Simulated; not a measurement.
# VSb, r2SCAN: a self-consistent calculation at fixed positions

Program: an electronic-structure code (development build), plane waves with its own PAW datasets. The cell is a known structure type with other elements put in, then strained and with its atoms displaced. It was generated, and needn't be a real material.

## Input

Lengths are in Å, energies in eV and positions fractional. Keys for the starting density, mixing and convergence are left out.

```yaml
crystal:
  lattice:
    - [-0.040825, 3.030167, 3.118741]
    - [3.020553, 0.011533, 3.066383]
    - [2.976037, 2.933293, 0.05605]
  atoms:
    - { symbol: V, position: [0.966518, 0.995456, 0.035717] }
    - { symbol: Sb, position: [0.252944, 0.232149, 0.217425] }
kpoints:
  mp_grid: { grid: [5, 5, 5], shift: [0.5, 0.5, 0.5] }
magnetization:
  spin_polarized: false
scf:
  occupations: { method: fermi_dirac }
  lower_state_search: "off"
hamiltonian:
  pseudopotentials: { kind: paw }
  xc: r2scan
basis:
  ecutwfc: 500
```

## Result

- Free energy: -9414.4412 eV per cell, -4707.2206 eV per atom (its zero depends on the PAW datasets)
- Energy extrapolated to zero smearing: -9414.3538 eV per cell
- Valence electrons: 28
- k-points at the start of the run: 63
- Spin: not polarised

Electrons near each atom are the smooth valence density's integral over a sphere (radii in Å: V 1.40, Sb 1.40). The spheres may overlap, only waves up to 11 Å⁻¹ are summed, and the values aren't ionic charges.

| Atom | Electrons |
|---|---|
| V 1 | 12.01 |
| Sb 2 | 13.38 |

Long-wave Fourier components of the smooth valence density, as its integral over the cell times exp(-iG·r), in electrons:

| h k l | d, Å | Re | Im |
|---|---|---|---|
| 1 0 0 | 3.560 | 8.81 | -8.20 |
| 1 1 1 | 3.495 | 6.16 | 9.67 |
| 0 1 0 | 3.478 | 10.2 | -9.66 |
| 0 0 1 | 3.409 | 10.8 | -11.6 |
| 1 1 0 | 3.063 | -0.87 | 1.13 |
| 0 1 1 | 3.018 | -0.34 | -4.42 |
| 1 0 1 | 2.974 | -0.46 | -1.76 |
| 2 1 1 | 2.173 | 12.2 | 3.16 |
| 1 2 1 | 2.152 | 12.0 | 2.80 |
| 1 -1 0 | 2.149 | 12.4 | 0.30 |
| 1 0 -1 | 2.148 | 11.9 | 1.22 |
| 0 1 -1 | 2.096 | 12.1 | 0.96 |
| 1 1 2 | 2.089 | 11.4 | 1.71 |
| 2 1 0 | 1.862 | 4.32 | 7.51 |

This state isn't known to be the ground state.
